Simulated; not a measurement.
# Li4C4N4, PBE: a self-consistent calculation at fixed positions

Program: an electronic-structure code (development build), plane waves with its own PAW datasets. The cell is a slab in vacuum. It was generated, and needn't be a real material.

## Input

Lengths are in Å, energies in eV and positions fractional. Keys for the starting density, mixing and convergence are left out.

```yaml
crystal:
  lattice:
    - [8.9464, 0.0, 0.0]
    - [-0.221055, 3.897969, 0.0]
    - [0.0, 0.0, 20.18590118]
  atoms:
    - { symbol: Li, position: [0.364524, 0.288735, 0.5924119] }
    - { symbol: Li, position: [0.631392, 0.759015, 0.61598369] }
    - { symbol: Li, position: [0.129331, 0.769134, 0.4356462] }
    - { symbol: Li, position: [0.890292, 0.295912, 0.453378] }
    - { symbol: C, position: [0.203409, 0.272678, 0.5275614] }
    - { symbol: C, position: [0.80602, 0.730769, 0.35602803] }
    - { symbol: C, position: [0.317496, 0.736604, 0.36626526] }
    - { symbol: C, position: [0.684402, 0.291087, 0.51558774] }
    - { symbol: "N", position: [0.079162, 0.288991, 0.49031082] }
    - { symbol: "N", position: [0.90904, 0.789612, 0.3917476] }
    - { symbol: "N", position: [0.403176, 0.819756, 0.64397197] }
    - { symbol: "N", position: [0.594596, 0.320565, 0.55667628] }
kpoints:
  mp_grid: { grid: [2, 5, 1], shift: [0.0, 0.5, 0.0] }
magnetization:
  spin_polarized: false
scf:
  occupations: { method: fermi_dirac }
hamiltonian:
  pseudopotentials: { kind: paw }
  xc: pbe
basis:
  ecutwfc: 420
efield:
  axis: 3
  dipole_correction: true
```

## Result

- Free energy: -3345.4200 eV per cell, -278.7850 eV per atom (its zero depends on the PAW datasets)
- Energy extrapolated to zero smearing: -3345.1235 eV per cell
- Valence electrons: 48
- k-points at the start of the run: 6
- Spin: not polarised

Electrons near each atom are the smooth valence density's integral over a sphere (radii in Å: Li 1.40, C 1.06, N 1.02). The spheres may overlap, only waves up to 11 Å⁻¹ are summed, and the values aren't ionic charges.

| Atom | Electrons |
|---|---|
| Li 1 | 3.06 |
| Li 2 | 2.61 |
| Li 3 | 2.78 |
| Li 4 | 3.11 |
| C 5 | 3.89 |
| C 6 | 4.36 |
| C 7 | 2.89 |
| C 8 | 4.50 |
| N 9 | 4.99 |
| N 10 | 5.31 |
| N 11 | 4.29 |
| N 12 | 5.35 |

Long-wave Fourier components of the smooth valence density, as the integral over the cell of the density times exp(-iG·r), in electrons:

| h k l | d, Å | Re | Im |
|---|---|---|---|
| 0 0 1 | 20.186 | -39.5 | -1.28 |
| 0 0 2 | 10.093 | 19.9 | 1.14 |
| 1 0 0 | 8.932 | -0.10 | -0.05 |
| 1 0 1 | 8.168 | 1.83 | -10.7 |
| 1 0 -1 | 8.168 | -4.48 | 10.6 |
| 0 0 3 | 6.729 | -1.51 | 0.61 |
| 1 0 2 | 6.689 | 0.81 | 16.0 |
| 1 0 -2 | 6.689 | 7.86 | -15.9 |
| 1 0 3 | 5.374 | -5.47 | -14.2 |
| 1 0 -3 | 5.374 | -7.22 | 14.5 |
| 0 0 4 | 5.046 | -6.44 | -2.84 |
| 2 0 0 | 4.466 | -1.82 | 0.59 |
| 1 0 4 | 4.394 | 8.26 | 7.69 |
| 1 0 -4 | 4.394 | 3.27 | -9.23 |

This state isn't known to be the ground state.
